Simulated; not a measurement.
# S4LuP, a composed functional: a self-consistent calculation at fixed positions

Program: an electronic-structure code (development build), plane waves with its own PAW datasets. The cell is a known structure type with other elements put in, at an estimated volume. It was generated, and needn't be a real material.

## Input

Lengths are in Å, energies in eV and positions fractional. Keys for the starting density, mixing and convergence are left out.

```yaml
crystal:
  lattice:
    - [0.0, 5.536576, 0.0]
    - [5.536576, 0.0, 0.0]
    - [2.768288, 2.768288, -4.45939]
  atoms:
    - { symbol: S, position: [0.3691, 0.4359, 0.7396] }
    - { symbol: S, position: [0.5641, 0.1087, 0.2604] }
    - { symbol: S, position: [0.8913, 0.8245, 0.7396] }
    - { symbol: S, position: [0.1755, 0.6309, 0.2604] }
    - { symbol: Lu, position: [0.0, 0.0, 0.0] }
    - { symbol: P, position: [0.25, 0.75, 0.5] }
kpoints:
  mp_grid: { grid: [4, 4, 4], shift: [0.0, 0.0, 0.5] }
magnetization:
  spin_polarized: false
scf:
  occupations: { method: fermi_dirac }
  lower_state_search: "off"
hamiltonian:
  pseudopotentials: { kind: paw }
  xc:
    exchange: { pbe: { weight: 1.0, kappa: 1.067, mu: 0.1508 } }
    correlation: pbesol
basis:
  ecutwfc: 420
```

## Result

- Free energy: -18971.0672 eV per cell, -3161.8445 eV per atom (its zero depends on the PAW datasets)
- Energy extrapolated to zero smearing: -18971.0672 eV per cell
- Valence electrons: 54
- k-points at the start of the run: 12
- Spin: not polarised

Electrons near each atom are the smooth valence density's integral over a sphere (radii in Å: S 1.32, Lu 1.40, P 1.39). The spheres may overlap, only waves up to 11 Å⁻¹ are summed, and the values aren't ionic charges.

| Atom | Electrons |
|---|---|
| S 1 | 5.57 |
| S 2 | 5.57 |
| S 3 | 5.57 |
| S 4 | 5.57 |
| Lu 5 | 23.18 |
| P 6 | 5.83 |

Long-wave Fourier components of the smooth valence density, as its integral over the cell times exp(-iG·r), in electrons:

| h k l | d, Å | Re | Im |
|---|---|---|---|
| 0 1 0 | 4.704 | 19.2 | 5.71 |
| 0 1 1 | 4.704 | 19.2 | -5.71 |
| 1 0 0 | 4.704 | 19.2 | -5.71 |
| 1 0 1 | 4.704 | 19.2 | 5.71 |
| 0 0 1 | 4.459 | 16.4 | 0.00 |
| 1 1 1 | 3.915 | 16.7 | 0.00 |
| 1 -1 0 | 3.915 | 16.7 | 0.00 |
| 1 1 0 | 2.942 | 18.6 | 9.65 |
| 1 1 2 | 2.942 | 18.6 | -9.65 |
| 1 -1 1 | 2.942 | 18.6 | 9.65 |
| 1 -1 -1 | 2.942 | 18.6 | -9.65 |
| 0 2 1 | 2.768 | 9.81 | 0.00 |
| 2 0 1 | 2.768 | 9.81 | 0.00 |
| 0 1 2 | 2.619 | 16.7 | -0.08 |

This state isn't known to be the ground state.
